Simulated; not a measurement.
# SbNiHo, PBE: a self-consistent calculation at fixed positions

Program: an electronic-structure code (development build), plane waves with its own PAW datasets. The cell is a known structure type with other elements put in, then strained and with its atoms displaced. It was generated, and needn't be a real material.

## Input

Lengths are in Å, energies in eV and positions fractional. Keys for the starting density, mixing and convergence are left out.

```yaml
crystal:
  lattice:
    - [-0.031279, 3.136215, 3.111321]
    - [3.155775, -0.021938, 3.101981]
    - [3.149796, 3.120896, -0.01596]
  atoms:
    - { symbol: Sb, position: [0.03865, 0.942577, 0.979041] }
    - { symbol: Ni, position: [0.262072, 0.196556, 0.28806] }
    - { symbol: Ho, position: [0.497732, 0.472453, 0.511416] }
kpoints:
  mp_grid: { grid: [5, 5, 5], shift: [0.0, 0.0, 0.0] }
magnetization:
  spin_polarized: false
scf:
  occupations: { method: fermi_dirac }
  lower_state_search: "off"
hamiltonian:
  pseudopotentials: { kind: paw }
  xc: pbe
basis:
  ecutwfc: 420
```

## Result

- Free energy: -23643.1611 eV per cell, -7881.0537 eV per atom (its zero depends on the PAW datasets)
- Energy extrapolated to zero smearing: -23642.8025 eV per cell
- Valence electrons: 54
- k-points at the start of the run: 63
- Spin: not polarised

Electrons near each atom are the smooth valence density's integral over a sphere (radii in Å: Sb 1.40, Ni 1.38, Ho 1.40). The spheres may overlap, only waves up to 11 Å⁻¹ are summed, and the values aren't ionic charges.

| Atom | Electrons |
|---|---|
| Sb 1 | 13.29 |
| Ni 2 | 17.82 |
| Ho 3 | 19.11 |

Long-wave Fourier components of the smooth valence density, as its integral over the cell times exp(-iG·r), in electrons:

| h k l | d, Å | Re | Im |
|---|---|---|---|
| 1 0 0 | 3.648 | -6.42 | -17.5 |
| 0 1 0 | 3.633 | -0.52 | -13.0 |
| 0 0 1 | 3.624 | -8.56 | -11.9 |
| 1 1 1 | 3.600 | -5.49 | 15.5 |
| 0 1 1 | 3.168 | 8.25 | 4.47 |
| 1 0 1 | 3.139 | 9.88 | 2.50 |
| 1 1 0 | 3.115 | 9.35 | 0.10 |
| 1 -1 0 | 2.243 | 26.5 | -10.0 |
| 1 0 -1 | 2.230 | 27.9 | 0.36 |
| 1 1 2 | 2.217 | 27.7 | 0.42 |
| 0 1 -1 | 2.213 | 26.1 | 10.2 |
| 1 2 1 | 2.212 | 26.0 | 10.7 |
| 2 1 1 | 2.209 | 28.2 | 0.78 |
| 1 -1 -1 | 1.916 | -3.09 | 6.96 |

This state isn't known to be the ground state.
